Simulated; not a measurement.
# TbHg, r2SCAN: a self-consistent calculation at fixed positions

Program: an electronic-structure code (development build), plane waves with its own PAW datasets. The cell is strained, with displaced atoms. It was generated, and needn't be a real material.

## Input

Lengths are in Å, energies in eV and positions fractional. Keys for the starting density, mixing and convergence are left out.

```yaml
crystal:
  lattice:
    - [3.550117, -0.114901, 0.020931]
    - [-0.114901, 3.756888, -0.052558]
    - [0.020931, -0.052558, 3.696006]
  atoms:
    - { symbol: Tb, position: [0.506129, 0.47519, 0.545563] }
    - { symbol: Hg, position: [0.008174, 0.030525, 0.022547] }
kpoints:
  mp_grid: { grid: [5, 5, 5], shift: [0.5, 0.0, 0.0] }
magnetization:
  spin_polarized: false
scf:
  occupations: { method: fermi_dirac }
  lower_state_search: standard
hamiltonian:
  pseudopotentials: { kind: paw }
  xc: r2scan
basis:
  ecutwfc: 500
```

## Result

- Free energy: -23780.2629 eV per cell, -11890.1315 eV per atom (its zero depends on the PAW datasets)
- Energy extrapolated to zero smearing: -23780.1871 eV per cell
- Valence electrons: 39
- k-points at the start of the run: 63
- Spin: not polarised

Electrons near each atom are the smooth valence density's integral over a sphere (radii in Å: Tb 1.40, Hg 1.40). The spheres may overlap, only waves up to 11 Å⁻¹ are summed, and the values aren't ionic charges.

| Atom | Electrons |
|---|---|
| Tb 1 | 16.82 |
| Hg 2 | 18.76 |

Long-wave Fourier components of the smooth valence density, as its integral over the cell times exp(-iG·r), in electrons:

| h k l | d, Å | Re | Im |
|---|---|---|---|
| 0 1 0 | 3.750 | 1.14 | -4.91 |
| 0 0 1 | 3.695 | 1.64 | 1.71 |
| 1 0 0 | 3.545 | 1.18 | -0.23 |
| 0 1 -1 | 2.669 | 20.7 | 3.93 |
| 1 -1 0 | 2.661 | 21.4 | -0.46 |
| 0 1 1 | 2.596 | 20.5 | -4.90 |
| 1 0 1 | 2.571 | 20.2 | -5.32 |
| 1 0 -1 | 2.545 | 20.4 | 3.43 |
| 1 1 0 | 2.499 | 20.0 | -1.36 |
| 1 -1 1 | 2.188 | 1.01 | 4.03 |
| 1 -1 -1 | 2.132 | -0.33 | 1.57 |
| 1 1 -1 | 2.081 | 0.54 | -4.05 |
| 1 1 1 | 2.059 | -0.56 | -1.65 |
| 0 2 0 | 1.875 | 13.1 | -0.45 |

This state isn't known to be the ground state.
